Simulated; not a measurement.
# Ga3Co3La3, r2SCAN: a self-consistent calculation at fixed positions

Program: an electronic-structure code (development build), plane waves with its own PAW datasets. The cell is a known structure type with other elements put in, then strained and with its atoms displaced. It was generated, and needn't be a real material.

## Input

Lengths are in Å, energies in eV and positions fractional. Keys for the starting density, mixing and convergence are left out.

```yaml
crystal:
  lattice:
    - [7.528852, -0.00707, -0.004048]
    - [-3.770549, 6.552485, -0.007924]
    - [-0.002447, -0.006945, 4.566755]
  atoms:
    - { symbol: Ga, position: [0.340864, 0.692752, 0.438052] }
    - { symbol: Ga, position: [0.660542, 0.342426, 0.51295] }
    - { symbol: Ga, position: [0.964943, 0.976204, 0.969066] }
    - { symbol: Co, position: [0.223811, 0.009852, 0.450403] }
    - { symbol: Co, position: [0.734124, 0.743072, 0.501043] }
    - { symbol: Co, position: [0.016386, 0.240135, 0.492767] }
    - { symbol: La, position: [0.5673, 0.976776, 0.012353] }
    - { symbol: La, position: [0.434688, 0.407644, 0.975718] }
    - { symbol: La, position: [0.976283, 0.561792, 0.033049] }
kpoints:
  mp_grid: { grid: [3, 3, 4], shift: [0.0, 0.0, 0.0] }
magnetization:
  spin_polarized: false
scf:
  occupations: { method: fermi_dirac, width: 0.0277 }
  lower_state_search: "off"
hamiltonian:
  pseudopotentials: { kind: paw }
  xc: r2scan
basis:
  ecutwfc: 500
```

## Result

- Free energy: -45556.8223 eV per cell, -5061.8691 eV per atom (its zero depends on the PAW datasets)
- Energy extrapolated to zero smearing: -45556.8063 eV per cell
- Valence electrons: 123
- k-points at the start of the run: 19
- Spin: not polarised

Electrons near each atom are the smooth valence density's integral over a sphere (radii in Å: Ga 1.40, Co 1.39, La 1.40). The spheres may overlap, only waves up to 11 Å⁻¹ are summed, and the values aren't ionic charges.

| Atom | Electrons |
|---|---|
| Ga 1 | 12.02 |
| Ga 2 | 12.06 |
| Ga 3 | 11.84 |
| Co 4 | 16.08 |
| Co 5 | 16.18 |
| Co 6 | 16.06 |
| La 7 | 8.17 |
| La 8 | 8.14 |
| La 9 | 8.17 |

Long-wave Fourier components of the smooth valence density, as its integral over the cell times exp(-iG·r), in electrons:

| h k l | d, Å | Re | Im |
|---|---|---|---|
| 0 1 0 | 6.549 | 10.5 | 1.78 |
| 1 -1 0 | 6.533 | 15.7 | -0.59 |
| 1 0 0 | 6.522 | 8.39 | 2.55 |
| 0 0 1 | 4.567 | -34.1 | -7.23 |
| 1 -2 0 | 3.780 | 15.7 | -8.87 |
| 1 1 0 | 3.774 | 9.09 | -21.1 |
| 2 -1 0 | 3.764 | 12.1 | 17.6 |
| 0 1 -1 | 3.751 | -2.83 | 3.34 |
| 1 0 -1 | 3.745 | 9.14 | 2.29 |
| 1 -1 1 | 3.744 | -3.29 | 5.23 |
| 1 -1 -1 | 3.742 | -3.23 | -5.05 |
| 0 1 1 | 3.741 | 5.21 | 0.26 |
| 1 0 1 | 3.737 | -7.18 | 3.79 |
| 0 2 0 | 3.275 | -5.66 | 3.19 |

This state isn't known to be the ground state.
